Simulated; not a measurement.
# Mn2S4K4, RPBE: a self-consistent calculation at fixed positions

Program: an electronic-structure code (development build), plane waves with its own PAW datasets. The cell is strained, with displaced atoms. It was generated, and needn't be a real material.

## Input

Lengths are in Å, energies in eV and positions fractional. Keys for the starting density, mixing and convergence are left out.

```yaml
crystal:
  lattice:
    - [0.18208, -0.117962, 5.983249]
    - [6.896235, -0.03182, 0.204269]
    - [3.328076, 6.364673, -3.010106]
  atoms:
    - { symbol: Mn, position: [0.24766, 0.998343, 0.993383] }
    - { symbol: Mn, position: [0.742764, 0.001637, 0.992506] }
    - { symbol: S, position: [0.892445, 0.295712, 0.798903] }
    - { symbol: S, position: [0.097722, 0.717767, 0.199891] }
    - { symbol: S, position: [0.59947, 0.100943, 0.205225] }
    - { symbol: S, position: [0.394235, 0.917569, 0.791772] }
    - { symbol: K, position: [0.149399, 0.192827, 0.286192] }
    - { symbol: K, position: [0.852292, 0.796753, 0.714187] }
    - { symbol: K, position: [0.348556, 0.498116, 0.699966] }
    - { symbol: K, position: [0.640383, 0.52261, 0.287217] }
kpoints:
  mp_grid: { grid: [4, 3, 3], shift: [0.0, 0.5, 0.0] }
magnetization:
  spin_polarized: false
scf:
  occupations: { method: fermi_dirac }
  lower_state_search: "off"
hamiltonian:
  pseudopotentials: { kind: paw }
  xc: rpbe
basis:
  ecutwfc: 420
```

## Result

- Free energy: -17603.9300 eV per cell, -1760.3930 eV per atom (its zero depends on the PAW datasets)
- Energy extrapolated to zero smearing: -17603.7556 eV per cell
- Valence electrons: 90
- k-points at the start of the run: 19
- Spin: not polarised

Electrons near each atom are the smooth valence density's integral over a sphere (radii in Å: Mn 1.40, S 1.32, K 1.40). The spheres may overlap, only waves up to 11 Å⁻¹ are summed, and the values aren't ionic charges.

| Atom | Electrons |
|---|---|
| Mn 1 | 14.49 |
| Mn 2 | 14.51 |
| S 3 | 5.37 |
| S 4 | 5.39 |
| S 5 | 5.33 |
| S 6 | 5.41 |
| K 7 | 7.87 |
| K 8 | 7.87 |
| K 9 | 7.86 |
| K 10 | 7.86 |

Long-wave Fourier components of the smooth valence density, as its integral over the cell times exp(-iG·r), in electrons:

| h k l | d, Å | Re | Im |
|---|---|---|---|
| 0 0 1 | 6.318 | 25.7 | 1.06 |
| 0 1 0 | 6.066 | 23.0 | 0.71 |
| 0 1 1 | 6.028 | 22.8 | 0.40 |
| 1 0 -1 | 5.481 | 0.62 | 0.11 |
| 1 0 0 | 5.321 | -0.61 | -0.24 |
| 1 1 0 | 4.652 | -0.03 | -0.35 |
| 1 -1 -1 | 4.384 | -0.04 | 0.68 |
| 1 1 -1 | 3.810 | 6.01 | 0.19 |
| 1 1 1 | 3.685 | -6.46 | -0.55 |
| 1 -1 -2 | 3.642 | -7.36 | 0.91 |
| 0 1 -1 | 3.605 | 33.1 | -0.92 |
| 0 1 2 | 3.581 | 31.8 | 2.33 |
| 1 -1 0 | 3.563 | 5.94 | -0.59 |
| 1 0 -2 | 3.506 | 0.80 | -0.51 |

This state isn't known to be the ground state.
